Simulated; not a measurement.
# EuLuO2, ωPBEh: a self-consistent calculation at fixed positions

Program: an electronic-structure code (development build), plane waves with its own PAW datasets. The cell is a known structure type with other elements put in, at an estimated volume. It was generated, and needn't be a real material.

## Input

Lengths are in Å, energies in eV and positions fractional. Keys for the starting density, mixing and convergence are left out.

```yaml
crystal:
  lattice:
    - [3.357493, 0.0, 0.0]
    - [-1.678747, 2.907681, 0.0]
    - [-1.678747, 0.969227, 6.11906]
  atoms:
    - { symbol: Eu, position: [0.5, 0.5, 0.5], spin: 4.9 }
    - { symbol: Lu, position: [0.0, 0.0, 0.0], spin: 0.0 }
    - { symbol: O, position: [0.22, 0.78, 0.66], spin: 0.0 }
    - { symbol: O, position: [0.78, 0.22, 0.34], spin: 0.0 }
  symmetry: { detect: false, time_reversal: true }
kpoints:
  mp_grid: { grid: [6, 6, 3], shift: [0, 0, 0] }
magnetization:
  spin_polarized: true
scf:
  occupations: { method: cold, width: 0.1395 }
hamiltonian:
  pseudopotentials: { kind: paw }
  xc: wpbeh
basis:
  ecutwfc: 420
```

## Result

- Free energy: -24623.2324 eV per cell, -6155.8081 eV per atom (its zero depends on the PAW datasets)
- Energy extrapolated to zero smearing: -24623.2324 eV per cell
- Valence electrons: 54
- k-points at the start of the run: 56
- Spin: collinear
- Total spin moment of the cell: about 6.0 μB

Electrons near each atom are the smooth valence density's integral over a sphere (radii in Å: Eu 1.40, Lu 1.40, O 0.95). The spheres may overlap, only waves up to 11 Å⁻¹ are summed, and the values aren't ionic charges. The spin moments are the program's own, from other spheres that don't overlap.

| Atom | Electrons | Spin moment, μB |
|---|---|---|
| Eu 1 | 15.32 | 5.83 |
| Lu 2 | 22.79 | -0.01 |
| O 3 | 5.80 | -0.02 |
| O 4 | 5.80 | -0.04 |

Long-wave Fourier components of the smooth valence density, as its integral over the cell times exp(-iG·r), in electrons:

| h k l | d, Å | Re | Im |
|---|---|---|---|
| 0 0 1 | 6.119 | 1.93 | 0.00 |
| 0 0 2 | 3.059 | 23.5 | 0.00 |
| 0 1 0 | 2.872 | 8.97 | 0.00 |
| 1 -1 -1 | 2.872 | 8.97 | 0.00 |
| 1 0 0 | 2.872 | 8.97 | 0.00 |
| 0 1 1 | 2.772 | 17.1 | 0.00 |
| 1 -1 0 | 2.772 | 17.1 | 0.00 |
| 1 0 -1 | 2.772 | 17.1 | 0.00 |
| 0 1 -1 | 2.456 | 28.5 | 0.00 |
| 1 -1 -2 | 2.456 | 28.5 | 0.00 |
| 1 0 1 | 2.456 | 28.5 | 0.00 |
| 0 1 2 | 2.279 | 13.0 | 0.00 |
| 1 -1 1 | 2.279 | 13.0 | 0.00 |
| 1 0 -2 | 2.279 | 13.0 | 0.00 |

This state isn't known to be the ground state.
